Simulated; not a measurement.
# CaAl4, r2SCAN: a self-consistent calculation at fixed positions

Program: an electronic-structure code (development build), plane waves with its own PAW datasets. The cell is a crystal's, with a point defect. It was generated, and needn't be a real material.

## Input

Lengths are in Å, energies in eV and positions fractional. Keys for the starting density, mixing and convergence are left out.

```yaml
crystal:
  lattice:
    - [-0.070642, 4.031436, 4.059428]
    - [4.007546, -0.091489, 4.080275]
    - [3.934951, 3.979688, -0.018894]
  atoms:
    - { symbol: Ca, position: [0.884053, 0.866242, 0.881636] }
    - { symbol: Al, position: [0.493231, 0.495916, 0.502474] }
    - { symbol: Al, position: [0.004, 0.49004, 0.508323] }
    - { symbol: Al, position: [0.48981, 0.489729, 0.00978] }
    - { symbol: Al, position: [0.493306, 0.016258, 0.51994] }
kpoints:
  mp_grid: { grid: [4, 4, 4], shift: [0.0, 0.5, 0.5] }
magnetization:
  spin_polarized: false
scf:
  occupations: { method: fermi_dirac, width: 0.0594 }
  lower_state_search: "off"
hamiltonian:
  pseudopotentials: { kind: paw }
  xc: r2scan
basis:
  ecutwfc: 500
```

## Result

- Free energy: -3983.0050 eV per cell, -796.6010 eV per atom (its zero depends on the PAW datasets)
- Energy extrapolated to zero smearing: -3982.9917 eV per cell
- Valence electrons: 22
- k-points at the start of the run: 32
- Spin: not polarised

Electrons near each atom are the smooth valence density's integral over a sphere (radii in Å: Ca 1.40, Al 1.40). The spheres may overlap, only waves up to 11 Å⁻¹ are summed, and the values aren't ionic charges.

| Atom | Electrons |
|---|---|
| Ca 1 | 8.38 |
| Al 2 | 1.94 |
| Al 3 | 1.91 |
| Al 4 | 1.92 |
| Al 5 | 1.91 |

Long-wave Fourier components of the smooth valence density, as the integral over the cell of the density times exp(-iG·r), in electrons:

| h k l | d, Å | Re | Im |
|---|---|---|---|
| 0 1 0 | 4.742 | 1.88 | 5.14 |
| 1 0 0 | 4.710 | 2.50 | 4.65 |
| 0 0 1 | 4.629 | 2.47 | 5.18 |
| 1 1 1 | 4.601 | -2.06 | 5.12 |
| 1 1 0 | 4.079 | 0.01 | 7.13 |
| 1 0 1 | 4.049 | 0.67 | 6.79 |
| 0 1 1 | 4.005 | -0.07 | 7.07 |
| 1 -1 0 | 2.899 | 5.43 | -0.63 |
| 0 1 -1 | 2.888 | 5.41 | 0.55 |
| 2 1 1 | 2.860 | -5.34 | 0.57 |
| 1 2 1 | 2.858 | -5.44 | -0.20 |
| 1 0 -1 | 2.857 | 5.41 | -0.04 |
| 1 1 2 | 2.798 | -5.30 | 0.60 |
| 1 -1 1 | 2.472 | 3.88 | 2.72 |

This state isn't known to be the ground state.
